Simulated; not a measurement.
# Ga2Ge2Li2, PBE: a self-consistent calculation at fixed positions

Program: an electronic-structure code (development build), plane waves with its own PAW datasets. The cell matches entry 1534280 of the Crystallography Open Database, at 0.990 times its volume per atom.

## Input

Lengths are in Å, energies in eV and positions fractional. Keys for the starting density, mixing and convergence are left out.

```yaml
crystal:
  lattice:
    - [4.16122, 0.0, 0.0]
    - [-2.08061, 3.603727, 0.0]
    - [0.0, 0.0, 6.760613]
  atoms:
    - { symbol: Ga, position: [0.3333, 0.6667, 0.059] }
    - { symbol: Ga, position: [0.6666, 0.3333, 0.559] }
    - { symbol: Ge, position: [0.3333, 0.6667, 0.444] }
    - { symbol: Ge, position: [0.6666, 0.3333, 0.944] }
    - { symbol: Li, position: [0.0, 0.0, 0.247] }
    - { symbol: Li, position: [0.0, 0.0, 0.747] }
kpoints:
  mp_grid: { grid: [5, 5, 3], shift: [0.0, 0.0, 0.0] }
magnetization:
  spin_polarized: false
scf:
  occupations: { method: fermi_dirac }
  lower_state_search: "off"
hamiltonian:
  pseudopotentials: { kind: paw }
  xc: pbe
basis:
  ecutwfc: 420
```

## Result

- Free energy: -16566.8650 eV per cell, -2761.1442 eV per atom (its zero depends on the PAW datasets)
- Energy extrapolated to zero smearing: -16566.8508 eV per cell
- Valence electrons: 60
- k-points at the start of the run: 24
- Spin: not polarised

Electrons near each atom are the smooth valence density's integral over a sphere (radii in Å: Ga 1.40, Ge 1.40, Li 1.40). The spheres may overlap, only waves up to 11 Å⁻¹ are summed, and the values aren't ionic charges.

| Atom | Electrons |
|---|---|
| Ga 1 | 12.26 |
| Ga 2 | 12.26 |
| Ge 3 | 13.16 |
| Ge 4 | 13.16 |
| Li 5 | 2.74 |
| Li 6 | 2.74 |

Long-wave Fourier components of the smooth valence density, as its integral over the cell times exp(-iG·r), in electrons:

| h k l | d, Å | Re | Im |
|---|---|---|---|
| 0 1 0 | 3.604 | -16.6 | 0.00 |
| 1 0 0 | 3.604 | -16.6 | -0.01 |
| 1 -1 0 | 3.604 | -16.6 | -0.01 |
| 0 0 2 | 3.380 | 26.1 | 0.19 |
| 0 1 1 | 3.180 | 11.9 | -1.17 |
| 0 1 -1 | 3.180 | -11.9 | -1.17 |
| 1 0 1 | 3.180 | -11.9 | 1.16 |
| 1 0 -1 | 3.180 | 11.9 | 1.17 |
| 1 -1 1 | 3.180 | 11.9 | -1.16 |
| 1 -1 -1 | 3.180 | -11.9 | -1.17 |
| 0 1 2 | 2.465 | -15.7 | -0.20 |
| 0 1 -2 | 2.465 | -15.7 | 0.20 |
| 1 0 2 | 2.465 | -15.7 | -0.20 |
| 1 0 -2 | 2.465 | -15.7 | 0.20 |

This state isn't known to be the ground state.
